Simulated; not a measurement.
# Tb4Mn4Si4, PBE: a self-consistent calculation at fixed positions

Program: an electronic-structure code (development build), plane waves with its own PAW datasets. The cell matches entry 1521204 of the Crystallography Open Database, at 0.987 times its volume per atom.

## Input

Lengths are in Å, energies in eV and positions fractional. Keys for the starting density, mixing and convergence are left out.

```yaml
crystal:
  lattice:
    - [6.96078, 0.0, 0.0]
    - [0.0, 4.067755, 0.0]
    - [0.0, 0.0, 7.938395]
  atoms:
    - { symbol: Tb, position: [0.0194, 0.25, 0.6809] }
    - { symbol: Tb, position: [0.4806, 0.75, 0.1809] }
    - { symbol: Tb, position: [0.5194, 0.25, 0.8191] }
    - { symbol: Tb, position: [0.9806, 0.75, 0.3191] }
    - { symbol: Mn, position: [0.1421, 0.25, 0.0589] }
    - { symbol: Mn, position: [0.3579, 0.75, 0.5589] }
    - { symbol: Mn, position: [0.6421, 0.25, 0.4411] }
    - { symbol: Mn, position: [0.8579, 0.75, 0.9411] }
    - { symbol: Si, position: [0.2775, 0.25, 0.3826] }
    - { symbol: Si, position: [0.2225, 0.75, 0.8826] }
    - { symbol: Si, position: [0.7775, 0.25, 0.1174] }
    - { symbol: Si, position: [0.7225, 0.75, 0.6174] }
kpoints:
  mp_grid: { grid: [3, 5, 3], shift: [0.5, 0.0, 0.5] }
magnetization:
  spin_polarized: false
scf:
  occupations: { method: fermi_dirac }
  lower_state_search: "off"
hamiltonian:
  pseudopotentials: { kind: paw }
  xc: pbe
basis:
  ecutwfc: 420
```

## Result

- Free energy: -57896.6219 eV per cell, -4824.7185 eV per atom (its zero depends on the PAW datasets)
- Energy extrapolated to zero smearing: -57894.9096 eV per cell
- Valence electrons: 152
- k-points at the start of the run: 12
- Spin: not polarised

Electrons near each atom are the smooth valence density's integral over a sphere (radii in Å: Tb 1.40, Mn 1.40, Si 1.40). The spheres may overlap, only waves up to 11 Å⁻¹ are summed, and the values aren't ionic charges.

| Atom | Electrons |
|---|---|
| Tb 1 | 16.93 |
| Tb 2 | 16.93 |
| Tb 3 | 16.93 |
| Tb 4 | 16.93 |
| Mn 5 | 14.41 |
| Mn 6 | 14.41 |
| Mn 7 | 14.41 |
| Mn 8 | 14.41 |
| Si 9 | 3.44 |
| Si 10 | 3.44 |
| Si 11 | 3.44 |
| Si 12 | 3.44 |

Long-wave Fourier components of the smooth valence density, as its integral over the cell times exp(-iG·r), in electrons:

| h k l | d, Å | Re | Im |
|---|---|---|---|
| 1 0 1 | 5.234 | 5.87 | 0.00 |
| 1 0 -1 | 5.234 | 5.87 | 0.00 |
| 0 0 2 | 3.969 | 0.26 | 0.00 |
| 0 1 1 | 3.620 | 26.7 | 0.00 |
| 0 1 -1 | 3.620 | -26.7 | 0.00 |
| 2 0 0 | 3.480 | 34.5 | 0.00 |
| 1 0 2 | 3.448 | -22.3 | 0.00 |
| 1 0 -2 | 3.448 | 22.3 | 0.00 |
| 1 1 1 | 3.212 | -25.2 | 0.00 |
| 1 1 -1 | 3.212 | -25.2 | 0.00 |
| 1 -1 1 | 3.212 | 25.2 | 0.00 |
| 1 -1 -1 | 3.212 | 25.2 | 0.00 |
| 2 0 1 | 3.188 | -3.32 | 0.00 |
| 2 0 -1 | 3.188 | 3.32 | 0.00 |

This state isn't known to be the ground state.
